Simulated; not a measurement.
# InOPbYb2, r2SCAN: a self-consistent calculation at fixed positions

Program: an electronic-structure code (development build), plane waves with its own PAW datasets. The cell is a crystal's, with a point defect. It was generated, and needn't be a real material.

## Input

Lengths are in Å, energies in eV and positions fractional. Keys for the starting density, mixing and convergence are left out.

```yaml
crystal:
  lattice:
    - [4.815894, -0.006174, 0.043494]
    - [-0.006174, 5.010493, 0.062182]
    - [0.043494, 0.062182, 4.734397]
  atoms:
    - { symbol: In, position: [0.974128, 0.005128, 0.990727] }
    - { symbol: O, position: [0.517659, 0.488029, 0.5003] }
    - { symbol: Pb, position: [0.010474, 0.497214, 0.505252] }
    - { symbol: Yb, position: [0.494133, 0.990162, 0.516233] }
    - { symbol: Yb, position: [0.506021, 0.498677, 0.995326] }
kpoints:
  mp_grid: { grid: [4, 4, 4], shift: [0.0, 0.5, 0.5] }
magnetization:
  spin_polarized: false
scf:
  occupations: { method: fermi_dirac, width: 0.0179 }
  lower_state_search: standard
hamiltonian:
  pseudopotentials: { kind: paw }
  xc: r2scan
basis:
  ecutwfc: 500
```

## Result

- Free energy: -45716.3612 eV per cell, -9143.2722 eV per atom (its zero depends on the PAW datasets)
- Energy extrapolated to zero smearing: -45716.3574 eV per cell
- Valence electrons: 81
- k-points at the start of the run: 32
- Spin: not polarised

Electrons near each atom are the smooth valence density's integral over a sphere (radii in Å: In 1.40, O 0.95, Pb 1.40, Yb 1.40). The spheres may overlap, only waves up to 11 Å⁻¹ are summed, and the values aren't ionic charges.

| Atom | Electrons |
|---|---|
| In 1 | 11.49 |
| O 2 | 5.70 |
| Pb 3 | 12.08 |
| Yb 4 | 22.04 |
| Yb 5 | 22.09 |

Long-wave Fourier components of the smooth valence density, as its integral over the cell times exp(-iG·r), in electrons:

| h k l | d, Å | Re | Im |
|---|---|---|---|
| 0 1 0 | 5.009 | -5.83 | 0.16 |
| 1 0 0 | 4.815 | -24.8 | 1.57 |
| 0 0 1 | 4.733 | -5.58 | 3.59 |
| 0 1 1 | 3.485 | -13.5 | 0.50 |
| 1 -1 0 | 3.476 | 4.53 | 1.10 |
| 1 1 0 | 3.466 | 4.77 | -0.91 |
| 1 0 1 | 3.407 | 4.50 | 1.14 |
| 0 1 -1 | 3.397 | -13.3 | -2.47 |
| 1 0 -1 | 3.345 | 4.51 | 4.23 |
| 1 1 1 | 2.839 | 41.5 | 0.88 |
| 1 -1 -1 | 2.808 | 41.2 | 1.43 |
| 1 -1 1 | 2.796 | 40.9 | -0.47 |
| 1 1 -1 | 2.756 | 40.4 | 2.74 |
| 0 2 0 | 2.505 | 45.4 | 2.45 |

This state isn't known to be the ground state.
